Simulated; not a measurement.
# Sn2Pd4Tb2, PBE: a self-consistent calculation at fixed positions

Program: an electronic-structure code (development build), plane waves with its own PAW datasets. The cell is disordered. It was generated, and needn't be a real material.

## Input

Lengths are in Å, energies in eV and positions fractional. Keys for the starting density, mixing and convergence are left out.

```yaml
crystal:
  lattice:
    - [4.742129, -0.986371, -0.71884]
    - [-0.993393, 5.341014, 0.634572]
    - [-0.243367, -0.463333, 6.431279]
  atoms:
    - { symbol: Sn, position: [0.522603, 0.647833, 0.629918] }
    - { symbol: Sn, position: [0.988761, 0.651529, 0.29798] }
    - { symbol: Pd, position: [0.293662, 0.358466, 0.303118] }
    - { symbol: Pd, position: [0.864316, 0.231773, 0.508038] }
    - { symbol: Pd, position: [0.974372, 0.561805, 0.810172] }
    - { symbol: Pd, position: [0.326275, 0.01077, 0.563179] }
    - { symbol: Tb, position: [0.557665, 0.8802, 0.15926] }
    - { symbol: Tb, position: [0.096672, 0.100032, 0.908625] }
kpoints:
  mp_grid: { grid: [4, 4, 3], shift: [0.0, 0.0, 0.0] }
magnetization:
  spin_polarized: false
scf:
  occupations: { method: fermi_dirac }
  lower_state_search: "off"
hamiltonian:
  pseudopotentials: { kind: paw }
  xc: pbe
basis:
  ecutwfc: 420
```

## Result

- Free energy: -59818.8414 eV per cell, -7477.3552 eV per atom (its zero depends on the PAW datasets)
- Energy extrapolated to zero smearing: -59818.0256 eV per cell
- Valence electrons: 138
- k-points at the start of the run: 26
- Spin: not polarised

Electrons near each atom are the smooth valence density's integral over a sphere (radii in Å: Sn 1.40, Pd 1.40, Tb 1.40). The spheres may overlap, only waves up to 11 Å⁻¹ are summed, and the values aren't ionic charges.

| Atom | Electrons |
|---|---|
| Sn 1 | 12.50 |
| Sn 2 | 12.58 |
| Pd 3 | 17.62 |
| Pd 4 | 17.61 |
| Pd 5 | 17.41 |
| Pd 6 | 17.61 |
| Tb 7 | 17.09 |
| Tb 8 | 17.07 |

Long-wave Fourier components of the smooth valence density, as its integral over the cell times exp(-iG·r), in electrons:

| h k l | d, Å | Re | Im |
|---|---|---|---|
| 0 0 1 | 6.360 | -19.5 | -0.89 |
| 0 1 0 | 5.037 | 3.77 | -2.61 |
| 1 0 0 | 4.451 | 11.8 | -14.6 |
| 1 -1 0 | 4.249 | -4.49 | 7.37 |
| 0 1 -1 | 3.977 | 3.99 | 10.1 |
| 1 0 -1 | 3.958 | 11.9 | -13.9 |
| 0 1 1 | 3.921 | 4.70 | 11.0 |
| 1 -1 -1 | 3.789 | -2.44 | 4.53 |
| 1 0 1 | 3.399 | 6.46 | 14.6 |
| 1 -1 1 | 3.323 | 22.4 | -1.38 |
| 0 0 2 | 3.180 | -5.59 | 2.35 |
| 1 1 0 | 2.835 | -21.6 | -19.9 |
| 1 0 -2 | 2.810 | -8.97 | -34.4 |
| 1 -1 -2 | 2.738 | -14.5 | -7.61 |

This state isn't known to be the ground state.
